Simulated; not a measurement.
# CuP, PBE: a self-consistent calculation at fixed positions

Program: an electronic-structure code (development build), plane waves with its own PAW datasets. The cell is a known structure type with other elements put in, at an estimated volume. It was generated, and needn't be a real material.

## Input

Lengths are in Å, energies in eV and positions fractional. Keys for the starting density, mixing and convergence are left out.

```yaml
crystal:
  lattice:
    - [0.0, 2.62469638, 2.62469638]
    - [2.62469638, 0.0, 2.62469638]
    - [2.62469638, 2.62469638, 0.0]
  atoms:
    - { symbol: Cu, position: [0.0, 0.0, 0.0], spin: 2.0 }
    - { symbol: P, position: [0.25, 0.25, 0.25] }
kpoints:
  mp_grid: { grid: [6, 6, 6], shift: [0.0, 0.0, 0.0] }
magnetization:
  spin_polarized: true
scf:
  occupations: { method: fermi_dirac, width: 0.0162 }
hamiltonian:
  pseudopotentials: { kind: paw }
  xc: pbe
basis:
  ecutwfc: 420
```

## Result

- Free energy: -7380.3253 eV per cell, -3690.1626 eV per atom (its zero depends on the PAW datasets)
- Energy extrapolated to zero smearing: -7380.3241 eV per cell
- Valence electrons: 24
- k-points at the start of the run: 16
- Spin: collinear, with every site's spin moment under 0.01 μB

Electrons near each atom are the smooth valence density's integral over a sphere (radii in Å: Cu 1.40, P 1.39). The spheres may overlap, only waves up to 11 Å⁻¹ are summed, and the values aren't ionic charges.

| Atom | Electrons |
|---|---|
| Cu 1 | 18.99 |
| P 2 | 4.50 |

Long-wave Fourier components of the smooth valence density, as its integral over the cell times exp(-iG·r), in electrons:

| h k l | d, Å | Re | Im |
|---|---|---|---|
| 0 0 1 | 3.031 | 14.6 | -1.75 |
| 0 1 0 | 3.031 | 14.6 | -1.75 |
| 1 0 0 | 3.031 | 14.6 | -1.75 |
| 1 1 1 | 3.031 | 14.6 | 1.75 |
| 0 1 1 | 2.625 | 12.3 | 0.00 |
| 1 0 1 | 2.625 | 12.3 | 0.00 |
| 1 1 0 | 2.625 | 12.3 | 0.00 |
| 0 1 -1 | 1.856 | 10.8 | 0.00 |
| 1 0 -1 | 1.856 | 10.8 | 0.00 |
| 1 1 2 | 1.856 | 10.8 | 0.00 |
| 1 2 1 | 1.856 | 10.8 | 0.00 |
| 1 -1 0 | 1.856 | 10.8 | 0.00 |
| 2 1 1 | 1.856 | 10.8 | 0.00 |
| 1 1 -1 | 1.583 | 9.06 | 0.15 |

This state isn't known to be the ground state.
